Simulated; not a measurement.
# O4I2TlBiBa2, PBE: a self-consistent calculation at fixed positions

Program: an electronic-structure code (development build), plane waves with its own PAW datasets. The cell is a crystal's, with a point defect. It was generated, and needn't be a real material.

## Input

Lengths are in Å, energies in eV and positions fractional. Keys for the starting density, mixing and convergence are left out.

```yaml
crystal:
  lattice:
    - [6.047348, 0.028606, 0.042447]
    - [2.990519, -7.037109, 0.087999]
    - [-0.040847, 0.055442, -5.851587]
  atoms:
    - { symbol: O, position: [0.265642, 0.997963, 0.00903] }
    - { symbol: O, position: [0.758281, 0.994619, 0.510037] }
    - { symbol: O, position: [0.733479, 0.98698, 0.982993] }
    - { symbol: O, position: [0.248283, 0.997204, 0.483647] }
    - { symbol: I, position: [0.758476, 0.48027, 0.760338] }
    - { symbol: I, position: [0.26576, 0.492804, 0.259156] }
    - { symbol: Tl, position: [0.072648, 0.857532, 0.730186] }
    - { symbol: Bi, position: [0.906164, 0.14791, 0.252501] }
    - { symbol: Ba, position: [0.404995, 0.206447, 0.754176] }
    - { symbol: Ba, position: [0.600429, 0.793229, 0.247306] }
kpoints:
  mp_grid: { grid: [3, 3, 3], shift: [0.0, 0.0, 0.0] }
magnetization:
  spin_polarized: true
scf:
  occupations: { method: gaussian, width: 0.0253 }
hamiltonian:
  pseudopotentials: { kind: paw }
  xc: pbe
total_charge: -1
basis:
  ecutwfc: 420
```

## Result

- Free energy: -53032.2615 eV per cell, -5303.2261 eV per atom (its zero depends on the PAW datasets)
- Energy extrapolated to zero smearing: -53032.2608 eV per cell
- Valence electrons: 107
- k-points at the start of the run: 14
- Spin: collinear, with every site's spin moment under 0.01 μB

Electrons near each atom are the smooth valence density's integral over a sphere (radii in Å: O 0.95, I 1.40, Tl 1.40, Bi 1.40, Ba 1.40). The spheres may overlap, only waves up to 11 Å⁻¹ are summed, and the values aren't ionic charges.

| Atom | Electrons |
|---|---|
| O 1 | 5.56 |
| O 2 | 5.63 |
| O 3 | 5.58 |
| O 4 | 5.59 |
| I 5 | 15.18 |
| I 6 | 15.18 |
| Tl 7 | 11.29 |
| Bi 8 | 12.61 |
| Ba 9 | 7.48 |
| Ba 10 | 7.49 |

Long-wave Fourier components of the smooth valence density, as its integral over the cell times exp(-iG·r), in electrons:

| h k l | d, Å | Re | Im |
|---|---|---|---|
| 0 1 0 | 7.050 | 11.9 | -3.21 |
| 0 0 1 | 5.850 | -1.04 | -1.47 |
| 1 0 0 | 5.577 | 6.40 | 2.14 |
| 1 1 0 | 5.538 | 10.4 | 0.59 |
| 0 1 -1 | 4.545 | 2.70 | -0.24 |
| 0 1 1 | 4.461 | -4.40 | -1.07 |
| 1 1 -1 | 4.064 | -12.4 | -0.81 |
| 1 0 -1 | 4.048 | 8.48 | 0.48 |
| 1 0 1 | 4.026 | -13.6 | 3.26 |
| 1 1 1 | 3.982 | 6.48 | -3.20 |
| 1 -1 0 | 3.728 | 4.76 | 1.25 |
| 1 2 0 | 3.694 | 4.49 | -1.34 |
| 0 2 0 | 3.525 | 30.2 | 4.40 |
| 1 2 -1 | 3.157 | 42.3 | 3.13 |

This state isn't known to be the ground state.
